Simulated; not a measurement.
# Mn2F4, r2SCAN: a self-consistent calculation at fixed positions

Program: an electronic-structure code (development build), plane waves with its own PAW datasets. The cell is a known structure type with other elements put in, at an estimated volume. It was generated, and needn't be a real material.

## Input

Lengths are in Å, energies in eV and positions fractional. Keys for the starting density, mixing and convergence are left out.

```yaml
crystal:
  lattice:
    - [5.00036403, 0.0, 0.0]
    - [0.0, 5.00036403, 0.0]
    - [0.0, 0.0, 3.28699768]
  atoms:
    - { symbol: Mn, position: [0.0, 0.0, 0.0], spin: 5.0 }
    - { symbol: Mn, position: [0.5, 0.5, 0.5], spin: -5.0 }
    - { symbol: F, position: [0.304, 0.304, 0.0] }
    - { symbol: F, position: [0.696, 0.696, 0.0] }
    - { symbol: F, position: [0.804, 0.196, 0.5] }
    - { symbol: F, position: [0.196, 0.804, 0.5] }
kpoints:
  mp_grid: { grid: [4, 4, 6], shift: [0.5, 0.5, 0.0] }
magnetization:
  spin_polarized: true
scf:
  occupations: { method: fermi_dirac, width: 0.0317 }
hamiltonian:
  pseudopotentials: { kind: paw }
  xc: r2scan
basis:
  ecutwfc: 500
```

## Result

- Free energy: -11052.7159 eV per cell, -1842.1193 eV per atom (its zero depends on the PAW datasets)
- Energy extrapolated to zero smearing: -11052.7159 eV per cell
- Valence electrons: 58
- k-points at the start of the run: 24
- Spin: collinear
- Total spin moment of the cell: about 0.0 μB

Electrons near each atom are the smooth valence density's integral over a sphere (radii in Å: Mn 1.40, F 0.96). The spheres may overlap, only waves up to 11 Å⁻¹ are summed, and the values aren't ionic charges. The spin moments are the program's own, from other spheres that don't overlap.

| Atom | Electrons | Spin moment, μB |
|---|---|---|
| Mn 1 | 13.95 | 4.28 |
| Mn 2 | 13.95 | -4.28 |
| F 3 | 6.75 | -0.03 |
| F 4 | 6.75 | -0.03 |
| F 5 | 6.75 | 0.03 |
| F 6 | 6.75 | 0.03 |

Long-wave Fourier components of the smooth valence density, as its integral over the cell times exp(-iG·r), in electrons:

| h k l | d, Å | Re | Im |
|---|---|---|---|
| 1 1 0 | 3.536 | 24.9 | 0.00 |
| 1 -1 0 | 3.536 | 24.9 | 0.00 |
| 0 1 1 | 2.747 | 12.6 | 0.00 |
| 0 1 -1 | 2.747 | 12.6 | 0.00 |
| 1 0 1 | 2.747 | 12.6 | 0.00 |
| 1 0 -1 | 2.747 | 12.6 | 0.00 |
| 0 2 0 | 2.500 | 3.20 | 0.00 |
| 2 0 0 | 2.500 | 3.20 | 0.00 |
| 1 1 1 | 2.407 | -17.0 | 0.00 |
| 1 1 -1 | 2.407 | -17.0 | 0.00 |
| 1 -1 1 | 2.407 | 17.0 | 0.00 |
| 1 -1 -1 | 2.407 | 17.0 | 0.00 |
| 1 2 0 | 2.236 | 10.6 | 0.00 |
| 1 -2 0 | 2.236 | -10.6 | 0.00 |

This state isn't known to be the ground state.
